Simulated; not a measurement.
# W6B6Co2, PBE: a self-consistent calculation at fixed positions

Program: an electronic-structure code (development build), plane waves with its own PAW datasets. The cell is strained, with displaced atoms. It was generated, and needn't be a real material.

## Input

Lengths are in Å, energies in eV and positions fractional. Keys for the starting density, mixing and convergence are left out.

```yaml
crystal:
  lattice:
    - [3.218188, 0.021528, 0.039024]
    - [1.580523, -4.084749, -0.030805]
    - [-0.131941, -0.128188, -11.233385]
  atoms:
    - { symbol: W, position: [0.214689, 0.584196, 0.891129] }
    - { symbol: W, position: [0.792908, 0.435349, 0.392219] }
    - { symbol: W, position: [0.79586, 0.40964, 0.109402] }
    - { symbol: W, position: [0.219429, 0.578898, 0.602225] }
    - { symbol: B, position: [0.899129, 0.16973, 0.884265] }
    - { symbol: B, position: [0.093682, 0.812209, 0.391591] }
    - { symbol: B, position: [0.102925, 0.808005, 0.117801] }
    - { symbol: B, position: [0.912844, 0.164833, 0.615197] }
    - { symbol: W, position: [0.500947, 0.986579, 0.748751] }
    - { symbol: W, position: [0.492551, 0.001153, 0.250828] }
    - { symbol: B, position: [0.800282, 0.412571, 0.745653] }
    - { symbol: B, position: [0.195828, 0.592765, 0.244507] }
    - { symbol: Co, position: [0.512457, 0.99768, 0.999187] }
    - { symbol: Co, position: [0.494005, 0.001853, 0.501225] }
kpoints:
  mp_grid: { grid: [6, 5, 2], shift: [0.5, 0.5, 0.5] }
magnetization:
  spin_polarized: false
scf:
  occupations: { method: fermi_dirac }
  lower_state_search: "off"
hamiltonian:
  pseudopotentials: { kind: paw }
  xc: pbe
basis:
  ecutwfc: 420
```

## Result

- Free energy: -73501.7262 eV per cell, -5250.1233 eV per atom (its zero depends on the PAW datasets)
- Energy extrapolated to zero smearing: -73501.6175 eV per cell
- Valence electrons: 136
- k-points at the start of the run: 30
- Spin: not polarised

Electrons near each atom are the smooth valence density's integral over a sphere (radii in Å: W 1.40, B 1.15, Co 1.39). The spheres may overlap, only waves up to 11 Å⁻¹ are summed, and the values aren't ionic charges.

| Atom | Electrons |
|---|---|
| W 1 | 12.66 |
| W 2 | 12.74 |
| W 3 | 12.71 |
| W 4 | 12.72 |
| B 5 | 3.23 |
| B 6 | 3.26 |
| B 7 | 3.37 |
| B 8 | 3.28 |
| W 9 | 12.85 |
| W 10 | 12.83 |
| B 11 | 3.37 |
| B 12 | 3.49 |
| Co 13 | 17.42 |
| Co 14 | 17.51 |

Long-wave Fourier components of the smooth valence density, as its integral over the cell times exp(-iG·r), in electrons:

| h k l | d, Å | Re | Im |
|---|---|---|---|
| 0 0 1 | 11.229 | -0.70 | -0.13 |
| 0 0 2 | 5.614 | 14.8 | -0.29 |
| 0 1 0 | 4.094 | 14.2 | 1.59 |
| 0 1 1 | 3.876 | -4.78 | 0.27 |
| 0 1 -1 | 3.818 | 6.15 | -1.37 |
| 0 0 3 | 3.743 | -1.28 | 0.88 |
| 0 1 2 | 3.346 | 5.45 | -0.72 |
| 0 1 -2 | 3.272 | 8.39 | 0.39 |
| 1 0 0 | 3.008 | -27.5 | -0.10 |
| 1 1 0 | 2.981 | -26.9 | -0.44 |
| 1 0 -1 | 2.928 | -12.0 | 2.41 |
| 1 1 -1 | 2.891 | 13.1 | 0.49 |
| 1 0 1 | 2.884 | 12.2 | 0.72 |
| 1 1 1 | 2.872 | -11.4 | 1.99 |

This state isn't known to be the ground state.
